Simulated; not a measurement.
# TePd3, a composed functional: a self-consistent calculation at fixed positions

Program: an electronic-structure code (development build), plane waves with its own PAW datasets. The cell is a known structure type with other elements put in, then strained and with its atoms displaced. It was generated, and needn't be a real material.

## Input

Lengths are in Å, energies in eV and positions fractional. Keys for the starting density, mixing and convergence are left out.

```yaml
crystal:
  lattice:
    - [4.280567, 0.028026, 0.024686]
    - [0.028026, 4.300459, 0.023401]
    - [0.024686, 0.023401, 4.282506]
  atoms:
    - { symbol: Te, position: [0.982323, 0.029193, 0.03916] }
    - { symbol: Pd, position: [0.017816, 0.50429, 0.524726] }
    - { symbol: Pd, position: [0.423152, 0.992134, 0.48758] }
    - { symbol: Pd, position: [0.474194, 0.469224, 0.994134] }
kpoints:
  mp_grid: { grid: [3, 3, 3], shift: [0, 0, 0] }
magnetization:
  spin_polarized: false
scf:
  occupations: { method: fermi_dirac, width: 0.0717 }
hamiltonian:
  pseudopotentials: { kind: paw }
  xc:
    exchange: hjs_pbesol
    correlation: pbesol
    exx: { coeff: 0.323, omega: 0.285 }
basis:
  ecutwfc: 420
```

## Result

The hybrid ran on the mesh above. Its free energy and density were then corrected to a 4×4×4 mesh, by adding the change that a PBEsol run showed between the two meshes.

- Free energy: -27734.0343 eV per cell, -6933.5086 eV per atom (its zero depends on the PAW datasets)
- Valence electrons: 70
- k-points at the start of the run: 14
- Spin: not polarised

Electrons near each atom are the smooth valence density's integral over a sphere (radii in Å: Te 1.40, Pd 1.40). The spheres may overlap, only waves up to 11 Å⁻¹ are summed, and the values aren't ionic charges.

| Atom | Electrons |
|---|---|
| Te 1 | 13.90 |
| Pd 2 | 17.19 |
| Pd 3 | 17.21 |
| Pd 4 | 17.17 |

Long-wave Fourier components of the smooth valence density, as its integral over the cell times exp(-iG·r), in electrons:

| h k l | d, Å | Re | Im |
|---|---|---|---|
| 0 1 0 | 4.300 | -2.56 | -3.87 |
| 0 0 1 | 4.282 | -2.76 | -1.27 |
| 1 0 0 | 4.280 | -0.92 | -9.36 |
| 1 1 0 | 3.053 | -1.42 | -0.91 |
| 0 1 1 | 3.051 | -3.04 | -10.3 |
| 1 0 1 | 3.045 | -3.69 | 5.87 |
| 0 1 -1 | 3.018 | -2.37 | 0.60 |
| 1 -1 0 | 3.014 | -1.67 | -1.63 |
| 1 0 -1 | 3.010 | -3.85 | 5.91 |
| 1 1 1 | 2.505 | 34.1 | 4.22 |
| 1 1 -1 | 2.468 | 35.3 | 8.86 |
| 1 -1 1 | 2.465 | 35.3 | 2.90 |
| 1 -1 -1 | 2.464 | 35.1 | 7.35 |
| 0 2 0 | 2.150 | 30.2 | 1.17 |

This state isn't known to be the ground state.
